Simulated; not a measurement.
# CoGe2, PBE: a self-consistent calculation at fixed positions

Program: an electronic-structure code (development build), plane waves with its own PAW datasets. The cell is a known structure type with other elements put in, then strained and with its atoms displaced. It was generated, and needn't be a real material.

## Input

Lengths are in Å, energies in eV and positions fractional. Keys for the starting density, mixing and convergence are left out.

```yaml
crystal:
  lattice:
    - [0.015165, 2.690053, 2.721231]
    - [2.802178, -0.046516, 2.782912]
    - [2.76902, 2.718576, -0.013358]
  atoms:
    - { symbol: Co, position: [0.048462, 0.07881, 0.923104] }
    - { symbol: Ge, position: [0.269097, 0.314854, 0.25306] }
    - { symbol: Ge, position: [0.760652, 0.745128, 0.725766] }
kpoints:
  mp_grid: { grid: [6, 6, 6], shift: [0.0, 0.5, 0.0] }
magnetization:
  spin_polarized: false
scf:
  occupations: { method: methfessel_paxton, width: 0.1259 }
  lower_state_search: "off"
hamiltonian:
  pseudopotentials: { kind: paw }
  xc: pbe
basis:
  ecutwfc: 420
```

## Result

- Free energy: -13715.6326 eV per cell, -4571.8775 eV per atom (its zero depends on the PAW datasets)
- Energy extrapolated to zero smearing: -13715.6327 eV per cell
- Valence electrons: 45
- k-points at the start of the run: 108
- Spin: not polarised

Electrons near each atom are the smooth valence density's integral over a sphere (radii in Å: Co 1.39, Ge 1.40). The spheres may overlap, only waves up to 11 Å⁻¹ are summed, and the values aren't ionic charges.

| Atom | Electrons |
|---|---|
| Co 1 | 17.63 |
| Ge 2 | 13.47 |
| Ge 3 | 13.47 |

Long-wave Fourier components of the smooth valence density, as its integral over the cell times exp(-iG·r), in electrons:

| h k l | d, Å | Re | Im |
|---|---|---|---|
| 0 1 0 | 3.235 | 7.29 | -5.49 |
| 0 0 1 | 3.184 | 9.86 | 6.02 |
| 1 1 1 | 3.162 | 18.7 | -5.45 |
| 1 0 0 | 3.140 | 11.9 | -3.87 |
| 0 1 1 | 2.778 | -5.31 | 2.01 |
| 1 1 0 | 2.758 | -8.72 | -3.76 |
| 1 0 1 | 2.727 | -6.30 | 2.65 |
| 1 2 1 | 1.974 | 17.8 | -11.7 |
| 0 1 -1 | 1.966 | 18.9 | -11.3 |
| 1 -1 0 | 1.952 | 23.0 | 3.10 |
| 1 0 -1 | 1.940 | 20.5 | -8.81 |
| 1 1 2 | 1.940 | 22.0 | -0.37 |
| 2 1 1 | 1.913 | 20.0 | -9.35 |
| 0 2 1 | 1.686 | 13.0 | -5.78 |

This state isn't known to be the ground state.
